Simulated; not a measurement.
# TmH2, PBE: a self-consistent calculation at fixed positions

Program: an electronic-structure code (development build), plane waves with its own PAW datasets. The cell is a known structure type with other elements put in, at an estimated volume. It was generated, and needn't be a real material.

## Input

Lengths are in Å, energies in eV and positions fractional. Keys for the starting density, mixing and convergence are left out.

```yaml
crystal:
  lattice:
    - [0.0, 2.642088, 2.642088]
    - [2.642088, 0.0, 2.642088]
    - [2.642088, 2.642088, 0.0]
  atoms:
    - { symbol: Tm, position: [0.0, 0.0, 0.0] }
    - { symbol: H, position: [0.25, 0.25, 0.25] }
    - { symbol: H, position: [0.75, 0.75, 0.75] }
kpoints:
  mp_grid: { grid: [6, 6, 6], shift: [0.0, 0.0, 0.0] }
magnetization:
  spin_polarized: false
scf:
  occupations: { method: fermi_dirac, width: 0.0193 }
  lower_state_search: "off"
hamiltonian:
  pseudopotentials: { kind: paw }
  xc: pbe
basis:
  ecutwfc: 420
```

## Result

- Free energy: -12944.7119 eV per cell, -4314.9040 eV per atom (its zero depends on the PAW datasets)
- Energy extrapolated to zero smearing: -12944.6949 eV per cell
- Valence electrons: 25
- k-points at the start of the run: 16
- Spin: not polarised

Electrons near each atom are the smooth valence density's integral over a sphere (radii in Å: Tm 1.40, H 0.66). The spheres may overlap, only waves up to 11 Å⁻¹ are summed, and the values aren't ionic charges.

| Atom | Electrons |
|---|---|
| Tm 1 | 20.94 |
| H 2 | 0.69 |
| H 3 | 0.69 |

Long-wave Fourier components of the smooth valence density, as its integral over the cell times exp(-iG·r), in electrons:

| h k l | d, Å | Re | Im |
|---|---|---|---|
| 0 1 0 | 3.051 | 15.9 | 0.00 |
| 1 0 0 | 3.051 | 15.9 | 0.00 |
| 1 1 1 | 3.051 | 15.9 | 0.00 |
| 0 0 1 | 3.051 | 15.9 | 0.00 |
| 0 1 1 | 2.642 | 13.2 | 0.00 |
| 1 0 1 | 2.642 | 13.2 | 0.00 |
| 1 1 0 | 2.642 | 13.2 | 0.00 |
| 1 2 1 | 1.868 | 11.8 | 0.00 |
| 2 1 1 | 1.868 | 11.8 | 0.00 |
| 0 1 -1 | 1.868 | 11.8 | 0.00 |
| 1 0 -1 | 1.868 | 11.8 | 0.00 |
| 1 1 2 | 1.868 | 11.8 | 0.00 |
| 1 -1 0 | 1.868 | 11.8 | 0.00 |
| 1 2 2 | 1.593 | 8.92 | 0.00 |

This state isn't known to be the ground state.
